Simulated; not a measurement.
# Cl2SiSe4, r2SCANh: a self-consistent calculation at fixed positions

Program: an electronic-structure code (development build), plane waves with its own PAW datasets. The cell is a known structure type with other elements put in, at an estimated volume. It was generated, and needn't be a real material.

## Input

Lengths are in Å, energies in eV and positions fractional. Keys for the starting density, mixing and convergence are left out.

```yaml
crystal:
  lattice:
    - [0.0, 5.63448, 0.0]
    - [5.63448, 0.0, 0.0]
    - [2.81724, 2.81724, -5.585216]
  atoms:
    - { symbol: Cl, position: [0.25, 0.75, 0.5] }
    - { symbol: Si, position: [0.75, 0.25, 0.5] }
    - { symbol: Se, position: [0.8816, 0.3103, 0.7628] }
    - { symbol: Se, position: [0.6897, 0.6444, 0.2372] }
    - { symbol: Se, position: [0.3556, 0.9269, 0.7628] }
    - { symbol: Se, position: [0.0731, 0.1184, 0.2372] }
    - { symbol: Cl, position: [0.5, 0.5, 0.0] }
kpoints:
  mp_grid: { grid: [2, 2, 2], shift: [0, 0, 0] }
magnetization:
  spin_polarized: false
scf:
  occupations: { method: fermi_dirac }
hamiltonian:
  pseudopotentials: { kind: paw }
  xc: r2scanh
basis:
  ecutwfc: 500
```

## Result

The hybrid ran on the mesh above. Its free energy and density were then corrected to a 4×4×3 mesh, by adding the change that an r2SCAN run showed between the two meshes.

- Free energy: -24713.5134 eV per cell, -3530.5019 eV per atom (its zero depends on the PAW datasets)
- Valence electrons: 82
- k-points at the start of the run: 4
- Spin: not polarised

Electrons near each atom are the smooth valence density's integral over a sphere (radii in Å: Cl 1.28, Si 1.40, Se 1.40). The spheres may overlap, only waves up to 11 Å⁻¹ are summed, and the values aren't ionic charges.

| Atom | Electrons |
|---|---|
| Cl 1 | 6.12 |
| Si 2 | 3.42 |
| Se 3 | 14.81 |
| Se 4 | 14.81 |
| Se 5 | 14.81 |
| Se 6 | 14.81 |
| Cl 7 | 6.13 |

Long-wave Fourier components of the smooth valence density, as its integral over the cell times exp(-iG·r), in electrons:

| h k l | d, Å | Re | Im |
|---|---|---|---|
| 0 0 1 | 5.585 | 1.85 | 0.00 |
| 0 1 0 | 5.031 | 3.44 | -2.13 |
| 0 1 1 | 5.031 | 3.44 | 2.13 |
| 1 0 0 | 5.031 | 3.44 | 2.13 |
| 1 0 1 | 5.031 | 3.44 | -2.13 |
| 1 1 1 | 3.984 | -0.25 | 0.00 |
| 1 -1 0 | 3.984 | -0.26 | 0.00 |
| 1 1 0 | 3.244 | 8.92 | -42.0 |
| 1 1 2 | 3.244 | 8.92 | 42.0 |
| 1 -1 1 | 3.244 | 8.92 | -42.0 |
| 1 -1 -1 | 3.244 | 8.92 | 42.0 |
| 0 1 2 | 3.107 | -9.57 | 7.39 |
| 0 1 -1 | 3.107 | -9.57 | -7.39 |
| 1 0 2 | 3.107 | -9.57 | -7.39 |

This state isn't known to be the ground state.
